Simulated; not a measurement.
# C4O2SH10, r2SCAN: a self-consistent calculation at fixed positions

Program: an electronic-structure code (development build), plane waves with its own PAW datasets. The system is an isolated atom, molecule or cluster in a periodic box.

## Input

Lengths are in Å, energies in eV and positions fractional. Keys for the starting density, mixing and convergence are left out.

```yaml
crystal:
  lattice:
    - [14.164837, 0.0, 0.0]
    - [0.0, 13.811396, 0.0]
    - [0.0, 0.0, 14.53695]
  atoms:
    - { symbol: C, position: [0.481516915, 0.535011776, 0.606580329] }
    - { symbol: C, position: [0.517176596, 0.493322281, 0.513090819] }
    - { symbol: O, position: [0.441833836, 0.442114331, 0.4609458] }
    - { symbol: S, position: [0.355077447, 0.506851322, 0.448295914] }
    - { symbol: C, position: [0.554529327, 0.577448805, 0.456061659] }
    - { symbol: C, position: [0.602707911, 0.431141649, 0.529636016] }
    - { symbol: O, position: [0.389970789, 0.542580025, 0.345988267] }
    - { symbol: H, position: [0.545248158, 0.547210275, 0.654011733] }
    - { symbol: H, position: [0.431958558, 0.479346141, 0.636806338] }
    - { symbol: H, position: [0.44161539, 0.601006041, 0.592891437] }
    - { symbol: H, position: [0.621419385, 0.607034201, 0.478620588] }
    - { symbol: H, position: [0.506843606, 0.635835933, 0.45710941] }
    - { symbol: H, position: [0.551323097, 0.563114205, 0.384976801] }
    - { symbol: H, position: [0.575585647, 0.364164067, 0.560860048] }
    - { symbol: H, position: [0.644199612, 0.468358807, 0.582731905] }
    - { symbol: H, position: [0.644922553, 0.422449692, 0.477712312] }
    - { symbol: H, position: [0.386426648, 0.619942572, 0.346657869] }
kpoints:
  mp_grid: { grid: [1, 1, 1], shift: [0.0, 0.0, 0.0] }
magnetization:
  spin_polarized: true
scf:
  occupations: { method: fermi_dirac, width: 0.0701 }
hamiltonian:
  pseudopotentials: { kind: paw }
  xc: r2scan
total_charge: 1
basis:
  ecutwfc: 500
```

## Result

- Free energy: -3200.7968 eV per cell, -188.2822 eV per atom (its zero depends on the PAW datasets)
- Energy extrapolated to zero smearing: -3200.7968 eV per cell
- Valence electrons: 43
- k-points at the start of the run: 1
- Spin: collinear
- Total spin moment of the cell: about 1.0 μB

Electrons near each atom are the smooth valence density's integral over a sphere (radii in Å: C 1.06, O 0.95, S 1.32, H 0.66). The spheres may overlap, only waves up to 11 Å⁻¹ are summed, and the values aren't ionic charges. The spin moments are the program's own, from other spheres that don't overlap.

| Atom | Electrons | Spin moment, μB |
|---|---|---|
| C 1 | 4.52 | 0.00 |
| C 2 | 4.67 | 0.02 |
| O 3 | 5.96 | 0.06 |
| S 4 | 6.45 | 0.18 |
| C 5 | 4.78 | 0.00 |
| C 6 | 4.81 | 0.00 |
| O 7 | 5.81 | 0.07 |
| H 8 | 0.80 | 0.00 |
| H 9 | 0.83 | 0.00 |
| H 10 | 0.88 | 0.00 |
| H 11 | 0.87 | 0.00 |
| H 12 | 0.94 | 0.00 |
| H 13 | 0.93 | 0.00 |
| H 14 | 0.86 | 0.00 |
| H 15 | 0.87 | 0.00 |
| H 16 | 1.04 | 0.00 |
| H 17 | 0.79 | 0.01 |

Long-wave Fourier components of the smooth valence density, as its integral over the cell times exp(-iG·r), in electrons:

| h k l | d, Å | Re | Im |
|---|---|---|---|
| 0 0 1 | 14.537 | -36.3 | -4.63 |
| 1 0 0 | 14.165 | -35.7 | -4.58 |
| 0 1 0 | 13.811 | -39.0 | 2.09 |
| 1 0 1 | 10.145 | 25.3 | 5.34 |
| 1 0 -1 | 10.145 | 35.2 | -0.41 |
| 0 1 1 | 10.013 | 34.7 | 3.42 |
| 0 1 -1 | 10.013 | 31.0 | -5.03 |
| 1 1 0 | 9.889 | 33.9 | 2.83 |
| 1 -1 0 | 9.889 | 30.8 | 6.72 |
| 1 1 1 | 8.176 | -24.9 | -4.71 |
| 1 1 -1 | 8.176 | -31.6 | 0.91 |
| 1 -1 1 | 8.176 | -20.4 | -6.01 |
| 1 -1 -1 | 8.176 | -32.3 | -1.30 |
| 0 0 2 | 7.269 | 21.1 | 5.96 |

This state isn't known to be the ground state.
